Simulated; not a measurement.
# F6YCs2Na, a composed functional: a self-consistent calculation at fixed positions

Program: an electronic-structure code (development build), plane waves with its own PAW datasets. The cell matches entry 1539464 of the Crystallography Open Database, at 1.035 times its volume per atom.

## Input

Lengths are in Å, energies in eV and positions fractional. Keys for the starting density, mixing and convergence are left out.

```yaml
crystal:
  lattice:
    - [0.0, 4.589912, 4.589912]
    - [4.589912, 0.0, 4.589912]
    - [4.589912, 4.589912, 0.0]
  atoms:
    - { symbol: F, position: [0.75, 0.25, 0.25] }
    - { symbol: F, position: [0.25, 0.75, 0.25] }
    - { symbol: F, position: [0.25, 0.75, 0.75] }
    - { symbol: F, position: [0.75, 0.25, 0.75] }
    - { symbol: F, position: [0.25, 0.25, 0.75] }
    - { symbol: F, position: [0.75, 0.75, 0.25] }
    - { symbol: "Y", position: [0.0, 0.0, 0.0] }
    - { symbol: Cs, position: [0.25, 0.25, 0.25] }
    - { symbol: Cs, position: [0.75, 0.75, 0.75] }
    - { symbol: Na, position: [0.5, 0.5, 0.5] }
kpoints:
  mp_grid: { grid: [4, 4, 4], shift: [0.0, 0.0, 0.0] }
magnetization:
  spin_polarized: false
scf:
  occupations: { method: gaussian, width: 0.0769 }
  lower_state_search: "off"
hamiltonian:
  pseudopotentials: { kind: paw }
  xc: { exchange: { slater: 0.32, pbe: 0.68 }, correlation: lda }
basis:
  ecutwfc: 420
```

## Result

- Free energy: -21532.1730 eV per cell, -2153.2173 eV per atom (its zero depends on the PAW datasets)
- Energy extrapolated to zero smearing: -21532.1730 eV per cell
- Valence electrons: 80
- k-points at the start of the run: 8
- Spin: not polarised

Electrons near each atom are the smooth valence density's integral over a sphere (radii in Å: F 0.96, Y 1.40, Cs 1.40, Na 1.40). The spheres may overlap, only waves up to 11 Å⁻¹ are summed, and the values aren't ionic charges.

| Atom | Electrons |
|---|---|
| F 1 | 6.69 |
| F 2 | 6.69 |
| F 3 | 6.69 |
| F 4 | 6.69 |
| F 5 | 6.69 |
| F 6 | 6.69 |
| Y 7 | 8.77 |
| Cs 8 | 6.70 |
| Cs 9 | 6.70 |
| Na 10 | 8.42 |

Long-wave Fourier components of the smooth valence density, as its integral over the cell times exp(-iG·r), in electrons:

| h k l | d, Å | Re | Im |
|---|---|---|---|
| 0 0 1 | 5.300 | 0.11 | 0.00 |
| 0 1 0 | 5.300 | 0.11 | 0.00 |
| 1 0 0 | 5.300 | 0.11 | 0.00 |
| 1 1 1 | 5.300 | 0.11 | 0.00 |
| 0 1 1 | 4.590 | 17.1 | 0.00 |
| 1 0 1 | 4.590 | 17.1 | 0.00 |
| 1 1 0 | 4.590 | 17.1 | 0.00 |
| 1 2 1 | 3.246 | 7.95 | 0.00 |
| 2 1 1 | 3.246 | 7.95 | 0.00 |
| 0 1 -1 | 3.246 | 7.95 | 0.00 |
| 1 0 -1 | 3.246 | 7.95 | 0.00 |
| 1 1 2 | 3.246 | 7.95 | 0.00 |
| 1 -1 0 | 3.246 | 7.95 | 0.00 |
| 0 1 2 | 2.768 | -1.65 | 0.00 |

This state isn't known to be the ground state.
